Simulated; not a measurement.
# Au2Ga2Ca, PBE: a self-consistent calculation at fixed positions

Program: an electronic-structure code (development build), plane waves with its own PAW datasets. The cell is a known structure type with other elements put in, then strained and with its atoms displaced. It was generated, and needn't be a real material.

## Input

Lengths are in Å, energies in eV and positions fractional. Keys for the starting density, mixing and convergence are left out.

```yaml
crystal:
  lattice:
    - [0.03398, 4.320017, -0.064477]
    - [4.274932, 0.03398, 0.025039]
    - [2.122854, 2.258376, -5.363381]
  atoms:
    - { symbol: Au, position: [0.760467, 0.249254, 0.54406] }
    - { symbol: Au, position: [0.198489, 0.750884, 0.522948] }
    - { symbol: Ga, position: [0.35777, 0.358869, 0.240661] }
    - { symbol: Ga, position: [0.617663, 0.648064, 0.73332] }
    - { symbol: Ca, position: [0.999594, 0.006033, 0.992467] }
kpoints:
  mp_grid: { grid: [5, 5, 4], shift: [0.0, 0.0, 0.0] }
magnetization:
  spin_polarized: false
scf:
  occupations: { method: tetrahedron }
  lower_state_search: "off"
hamiltonian:
  pseudopotentials: { kind: paw }
  xc: pbe
basis:
  ecutwfc: 420
```

## Result

- Free energy: -35683.0992 eV per cell, -7136.6198 eV per atom (its zero depends on the PAW datasets)
- Valence electrons: 74
- k-points at the start of the run: 51
- Spin: not polarised

Electrons near each atom are the smooth valence density's integral over a sphere (radii in Å: Au 1.40, Ga 1.40, Ca 1.40). The spheres may overlap, only waves up to 11 Å⁻¹ are summed, and the values aren't ionic charges.

| Atom | Electrons |
|---|---|
| Au 1 | 18.11 |
| Au 2 | 18.10 |
| Ga 3 | 12.15 |
| Ga 4 | 12.68 |
| Ca 5 | 8.37 |

Long-wave Fourier components of the smooth valence density, as its integral over the cell times exp(-iG·r), in electrons:

| h k l | d, Å | Re | Im |
|---|---|---|---|
| 0 0 1 | 5.342 | -24.1 | 7.10 |
| 1 0 1 | 4.046 | -15.2 | -1.40 |
| 0 1 0 | 3.985 | -5.77 | 0.02 |
| 1 0 0 | 3.962 | -1.89 | -0.37 |
| 0 1 1 | 3.952 | -7.48 | -1.25 |
| 1 1 1 | 3.062 | 0.72 | 4.46 |
| 1 -1 0 | 3.014 | 0.76 | -0.97 |
| 1 0 2 | 2.789 | 24.0 | 1.46 |
| 0 1 -1 | 2.752 | 17.4 | -2.19 |
| 0 1 2 | 2.720 | 13.6 | 2.99 |
| 1 0 -1 | 2.707 | 15.2 | -1.21 |
| 1 1 2 | 2.672 | 25.8 | -5.02 |
| 0 0 2 | 2.671 | 7.04 | -10.7 |
| 1 -1 1 | 2.659 | 23.0 | -1.51 |

This state isn't known to be the ground state.
